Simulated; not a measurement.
# NaScSe2, r2SCAN: a self-consistent calculation at fixed positions

Program: an electronic-structure code (development build), plane waves with its own PAW datasets. The cell is strained, with displaced atoms. It was generated, and needn't be a real material.

## Input

Lengths are in Å, energies in eV and positions fractional. Keys for the starting density, mixing and convergence are left out.

```yaml
crystal:
  lattice:
    - [1.93447, 3.389306, 0.014959]
    - [-1.925277, 3.383999, 0.005763]
    - [0.013132, -2.236693, 6.925608]
  atoms:
    - { symbol: Na, position: [0.958105, 0.044085, 0.99041] }
    - { symbol: Sc, position: [0.515017, 0.461641, 0.504473] }
    - { symbol: Se, position: [0.208194, 0.225543, 0.721123] }
    - { symbol: Se, position: [0.776018, 0.741397, 0.28461] }
kpoints:
  mp_grid: { grid: [5, 5, 3], shift: [0.0, 0.0, 0.5] }
magnetization:
  spin_polarized: false
scf:
  occupations: { method: fermi_dirac }
  lower_state_search: "off"
hamiltonian:
  pseudopotentials: { kind: paw }
  xc: r2scan
basis:
  ecutwfc: 500
```

## Result

- Free energy: -14592.7268 eV per cell, -3648.1817 eV per atom (its zero depends on the PAW datasets)
- Energy extrapolated to zero smearing: -14592.7267 eV per cell
- Valence electrons: 52
- k-points at the start of the run: 38
- Spin: not polarised

Electrons near each atom are the smooth valence density's integral over a sphere (radii in Å: Na 1.40, Sc 1.40, Se 1.40). The spheres may overlap, only waves up to 11 Å⁻¹ are summed, and the values aren't ionic charges.

| Atom | Electrons |
|---|---|
| Na 1 | 8.27 |
| Sc 2 | 9.49 |
| Se 3 | 15.22 |
| Se 4 | 15.18 |

Long-wave Fourier components of the smooth valence density, as its integral over the cell times exp(-iG·r), in electrons:

| h k l | d, Å | Re | Im |
|---|---|---|---|
| 0 0 1 | 6.932 | -7.18 | 0.86 |
| 0 0 2 | 3.466 | -8.12 | 1.26 |
| 1 1 -1 | 3.339 | -1.25 | -1.95 |
| 1 0 0 | 3.318 | 4.91 | 2.68 |
| 0 1 0 | 3.306 | 1.26 | -3.40 |
| 1 1 0 | 3.226 | -8.53 | -2.52 |
| 0 1 -1 | 3.189 | -9.64 | -3.26 |
| 1 0 -1 | 3.188 | -9.54 | -0.62 |
| 1 1 -2 | 2.830 | 32.7 | 4.26 |
| 1 0 1 | 2.830 | 31.3 | 1.96 |
| 0 1 1 | 2.814 | 32.3 | 1.59 |
| 1 1 1 | 2.634 | 9.60 | 0.83 |
| 0 1 -2 | 2.610 | 7.23 | -3.11 |
| 1 0 -2 | 2.603 | 4.34 | 1.44 |

This state isn't known to be the ground state.
